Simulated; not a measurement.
# MnTi6Gd2, r2SCAN: a self-consistent calculation at fixed positions

Program: an electronic-structure code (development build), plane waves with its own PAW datasets. The cell is a known structure type with other elements put in, at an estimated volume. It was generated, and needn't be a real material.

## Input

Lengths are in Å, energies in eV and positions fractional. Keys for the starting density, mixing and convergence are left out.

```yaml
crystal:
  lattice:
    - [0.0, 4.25764658, 4.25764658]
    - [4.25764658, 0.0, 4.25764658]
    - [4.25764658, 4.25764658, 0.0]
  atoms:
    - { symbol: Mn, position: [0.5, 0.5, 0.5], spin: 4.5 }
    - { symbol: Ti, position: [0.7812, 0.2188, 0.2188], spin: -1.0 }
    - { symbol: Ti, position: [0.2188, 0.7812, 0.2188], spin: 1.0 }
    - { symbol: Ti, position: [0.2188, 0.7812, 0.7812], spin: -1.0 }
    - { symbol: Ti, position: [0.7812, 0.2188, 0.7812], spin: 1.0 }
    - { symbol: Ti, position: [0.2188, 0.2188, 0.7812], spin: -1.0 }
    - { symbol: Ti, position: [0.7812, 0.7812, 0.2188], spin: 1.0 }
    - { symbol: Gd, position: [0.25, 0.25, 0.25], spin: -7.0 }
    - { symbol: Gd, position: [0.75, 0.75, 0.75], spin: 7.0 }
kpoints:
  mp_grid: { grid: [4, 4, 4], shift: [0.0, 0.0, 0.0] }
magnetization:
  spin_polarized: true
scf:
  occupations: { method: gaussian, width: 0.0107 }
hamiltonian:
  pseudopotentials: { kind: paw }
  xc: r2scan
basis:
  ecutwfc: 500
```

## Result

- Free energy: -37619.1248 eV per cell, -4179.9028 eV per atom (its zero depends on the PAW datasets)
- Energy extrapolated to zero smearing: -37619.1247 eV per cell
- Valence electrons: 123
- k-points at the start of the run: 24
- Spin: collinear
- Total spin moment of the cell: about 0.0 μB

Electrons near each atom are the smooth valence density's integral over a sphere (radii in Å: Mn 1.40, Ti 1.40, Gd 1.40). The spheres may overlap, only waves up to 11 Å⁻¹ are summed, and the values aren't ionic charges. The spin moments are the program's own, from other spheres that don't overlap.

| Atom | Electrons | Spin moment, μB |
|---|---|---|
| Mn 1 | 15.13 | 0.03 |
| Ti 2 | 11.20 | 0.00 |
| Ti 3 | 11.21 | 0.00 |
| Ti 4 | 11.20 | 0.00 |
| Ti 5 | 11.21 | 0.00 |
| Ti 6 | 11.20 | 0.00 |
| Ti 7 | 11.21 | 0.00 |
| Gd 8 | 16.01 | -7.19 |
| Gd 9 | 16.01 | 7.19 |

Long-wave Fourier components of the smooth valence density, as its integral over the cell times exp(-iG·r), in electrons:

| h k l | d, Å | Re | Im |
|---|---|---|---|
| 0 0 1 | 4.916 | -1.51 | 0.00 |
| 0 1 0 | 4.916 | -1.51 | 0.00 |
| 1 0 0 | 4.916 | -1.51 | 0.00 |
| 1 1 1 | 4.916 | -1.51 | 0.00 |
| 0 1 1 | 4.258 | 5.55 | 0.00 |
| 1 0 1 | 4.258 | 5.55 | 0.00 |
| 1 1 0 | 4.258 | 5.55 | 0.00 |
| 0 1 -1 | 3.011 | 19.0 | 0.00 |
| 1 0 -1 | 3.011 | 19.0 | 0.00 |
| 1 1 2 | 3.011 | 19.0 | 0.00 |
| 1 2 1 | 3.011 | 19.0 | 0.00 |
| 1 -1 0 | 3.011 | 19.0 | 0.00 |
| 2 1 1 | 3.011 | 19.0 | 0.00 |
| 1 2 2 | 2.567 | -11.5 | 0.00 |

This state isn't known to be the ground state.
